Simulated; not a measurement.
# CuCrS2, a composed functional: a self-consistent calculation at fixed positions

Program: an electronic-structure code (development build), plane waves with its own PAW datasets. The cell is strained, with displaced atoms. It was generated, and needn't be a real material.

## Input

Lengths are in Å, energies in eV and positions fractional. Keys for the starting density, mixing and convergence are left out.

```yaml
crystal:
  lattice:
    - [3.494824, -0.041509, -0.026454]
    - [-1.78336, 3.082383, 0.002097]
    - [-0.023394, -2.064091, 6.298598]
  atoms:
    - { symbol: Cu, position: [0.143415, 0.29474, 0.444123], spin: 1.0 }
    - { symbol: Cr, position: [0.935153, 0.905757, 0.984787], spin: -3.0 }
    - { symbol: S, position: [0.303671, 0.491762, 0.731861], spin: 0.0 }
    - { symbol: S, position: [0.806616, 0.590812, 0.278643], spin: 0.0 }
kpoints:
  mp_grid: { grid: [4, 4, 2], shift: [0, 0, 0] }
magnetization:
  spin_polarized: true
scf:
  occupations: { method: methfessel_paxton, width: 0.1731 }
hamiltonian:
  pseudopotentials: { kind: paw }
  xc:
    exchange: pbe
    correlation: pbe
    exx: [{ coeff: 0.363, omega: 0.663 }, { coeff: 0.034 }]
basis:
  ecutwfc: 420
```

## Result

The hybrid ran on the mesh above. Its free energy and density were then corrected to a 6×6×3 mesh, by adding the change that a PBE run showed between the two meshes.

- Free energy: -11806.2170 eV per cell, -2951.5543 eV per atom (its zero depends on the PAW datasets)
- Valence electrons: 45
- k-points at the start of the run: 20
- Spin: collinear
- Total spin moment of the cell: about -3.0 μB

Electrons near each atom are the smooth valence density's integral over a sphere (radii in Å: Cu 1.40, Cr 1.40, S 1.32). The spheres may overlap, only waves up to 11 Å⁻¹ are summed, and the values aren't ionic charges. The spin moments are the program's own, from other spheres that don't overlap.

| Atom | Electrons | Spin moment, μB |
|---|---|---|
| Cu 1 | 19.58 | 0.16 |
| Cr 2 | 13.00 | -3.17 |
| S 3 | 5.96 | 0.17 |
| S 4 | 5.56 | 0.14 |

Long-wave Fourier components of the smooth valence density, as the integral over the cell of the density times exp(-iG·r), in electrons:

| h k l | d, Å | Re | Im |
|---|---|---|---|
| 0 0 1 | 6.290 | -5.68 | -4.81 |
| 0 0 2 | 3.145 | 15.3 | 11.8 |
| 1 -1 0 | 3.031 | 19.3 | 10.0 |
| 0 1 -1 | 3.025 | 16.0 | 16.5 |
| 1 0 0 | 2.959 | 17.5 | -7.68 |
| 1 -1 1 | 2.908 | 0.41 | -14.1 |
| 0 1 0 | 2.905 | -0.99 | -7.42 |
| 1 0 -1 | 2.876 | -0.44 | 17.9 |
| 1 -1 -1 | 2.582 | 0.39 | -10.2 |
| 0 1 -2 | 2.577 | 0.22 | -5.00 |
| 1 0 1 | 2.515 | -0.86 | 9.68 |
| 1 0 -2 | 2.370 | 8.09 | -11.4 |
| 0 1 1 | 2.369 | 6.38 | 17.5 |
| 1 -1 2 | 2.369 | 6.77 | 12.9 |

This state isn't known to be the ground state. The atoms' spin moments are those before the correction to the finer mesh. A hybrid can settle in a wrong state on a partly filled d or f shell, so these values are doubtful.
